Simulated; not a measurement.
# Ge2Lu2Pt2, r2SCAN: a self-consistent calculation at fixed positions

Program: an electronic-structure code (development build), plane waves with its own PAW datasets. The cell is a known structure type with other elements put in, at an estimated volume. It was generated, and needn't be a real material.

## Input

Lengths are in Å, energies in eV and positions fractional. Keys for the starting density, mixing and convergence are left out.

```yaml
crystal:
  lattice:
    - [4.310052, 0.0, 0.0]
    - [-2.155026, 3.732618, 0.0]
    - [0.0, 0.0, 7.004191]
  atoms:
    - { symbol: Ge, position: [0.3333, 0.6667, 0.2886] }
    - { symbol: Ge, position: [0.6666, 0.3333, 0.7886] }
    - { symbol: Lu, position: [0.0, 0.0, 0.9941] }
    - { symbol: Lu, position: [0.0, 0.0, 0.4941] }
    - { symbol: Pt, position: [0.3333, 0.6667, 0.7] }
    - { symbol: Pt, position: [0.6666, 0.3333, 0.2] }
kpoints:
  mp_grid: { grid: [5, 5, 3], shift: [0.0, 0.0, 0.5] }
magnetization:
  spin_polarized: false
scf:
  occupations: { method: fermi_dirac }
  lower_state_search: "off"
hamiltonian:
  pseudopotentials: { kind: paw }
  xc: r2scan
basis:
  ecutwfc: 500
```

## Result

- Free energy: -63173.4903 eV per cell, -10528.9151 eV per atom (its zero depends on the PAW datasets)
- Energy extrapolated to zero smearing: -63173.4310 eV per cell
- Valence electrons: 114
- k-points at the start of the run: 24
- Spin: not polarised

Electrons near each atom are the smooth valence density's integral over a sphere (radii in Å: Ge 1.40, Lu 1.40, Pt 1.40). The spheres may overlap, only waves up to 11 Å⁻¹ are summed, and the values aren't ionic charges.

| Atom | Electrons |
|---|---|
| Ge 1 | 13.24 |
| Ge 2 | 13.24 |
| Lu 3 | 22.92 |
| Lu 4 | 22.92 |
| Pt 5 | 17.20 |
| Pt 6 | 17.20 |

Long-wave Fourier components of the smooth valence density, as the integral over the cell of the density times exp(-iG·r), in electrons:

| h k l | d, Å | Re | Im |
|---|---|---|---|
| 0 1 0 | 3.733 | 14.6 | 0.00 |
| 1 0 0 | 3.733 | 14.6 | -0.01 |
| 1 -1 0 | 3.733 | 14.6 | -0.01 |
| 0 0 2 | 3.502 | -1.38 | -1.99 |
| 0 1 1 | 3.294 | -2.34 | -10.6 |
| 0 1 -1 | 3.294 | 2.34 | -10.6 |
| 1 0 1 | 3.294 | 2.34 | 10.6 |
| 1 0 -1 | 3.294 | -2.35 | 10.6 |
| 1 -1 1 | 3.294 | -2.34 | -10.6 |
| 1 -1 -1 | 3.294 | 2.35 | -10.6 |
| 0 1 2 | 2.554 | 46.0 | 3.55 |
| 0 1 -2 | 2.554 | 46.0 | -3.55 |
| 1 0 2 | 2.554 | 46.0 | 3.55 |
| 1 0 -2 | 2.554 | 46.0 | -3.55 |

This state isn't known to be the ground state.
